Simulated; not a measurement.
# Sc2Ru2, r2SCAN: a self-consistent calculation at fixed positions

Program: an electronic-structure code (development build), plane waves with its own PAW datasets. The cell is strained, with displaced atoms. It was generated, and needn't be a real material.

## Input

Lengths are in Å, energies in eV and positions fractional. Keys for the starting density, mixing and convergence are left out.

```yaml
crystal:
  lattice:
    - [3.146534, -0.003927, -3.167976]
    - [0.001308, 3.193716, 0.005235]
    - [3.170611, 0.006542, 3.192053]
  atoms:
    - { symbol: Sc, position: [0.990954, 0.465388, 0.476554] }
    - { symbol: Sc, position: [0.528277, 0.491212, 0.983599] }
    - { symbol: Ru, position: [0.003839, 0.953022, 0.020527] }
    - { symbol: Ru, position: [0.483585, 0.98711, 0.522509] }
kpoints:
  mp_grid: { grid: [4, 6, 4], shift: [0.5, 0.5, 0.0] }
magnetization:
  spin_polarized: false
scf:
  occupations: { method: methfessel_paxton, width: 0.2204 }
  lower_state_search: "off"
hamiltonian:
  pseudopotentials: { kind: paw }
  xc: r2scan
basis:
  ecutwfc: 500
```

## Result

- Free energy: -16064.4697 eV per cell, -4016.1174 eV per atom (its zero depends on the PAW datasets)
- Energy extrapolated to zero smearing: -16064.4692 eV per cell
- Valence electrons: 54
- k-points at the start of the run: 48
- Spin: not polarised

Electrons near each atom are the smooth valence density's integral over a sphere (radii in Å: Sc 1.40, Ru 1.40). The spheres may overlap, only waves up to 11 Å⁻¹ are summed, and the values aren't ionic charges.

| Atom | Electrons |
|---|---|
| Sc 1 | 9.93 |
| Sc 2 | 9.93 |
| Ru 3 | 15.30 |
| Ru 4 | 15.27 |

Long-wave Fourier components of the smooth valence density, as its integral over the cell times exp(-iG·r), in electrons:

| h k l | d, Å | Re | Im |
|---|---|---|---|
| 0 0 1 | 4.499 | 0.07 | -0.21 |
| 1 0 0 | 4.465 | 0.18 | 0.34 |
| 0 1 0 | 3.194 | 6.82 | 2.01 |
| 1 0 -1 | 3.180 | 7.06 | 6.06 |
| 1 0 1 | 3.159 | 7.13 | -2.82 |
| 0 1 1 | 2.608 | -0.39 | 3.01 |
| 0 1 -1 | 2.601 | -0.55 | 2.26 |
| 1 -1 0 | 2.600 | -0.49 | -3.19 |
| 1 1 0 | 2.595 | 0.00 | -1.45 |
| 1 -1 -1 | 2.257 | 22.7 | -3.18 |
| 1 1 -1 | 2.250 | 22.2 | 4.47 |
| 0 0 2 | 2.249 | 22.5 | -1.40 |
| 1 1 1 | 2.247 | 22.8 | 3.11 |
| 1 -1 1 | 2.245 | 22.5 | -4.50 |

This state isn't known to be the ground state.
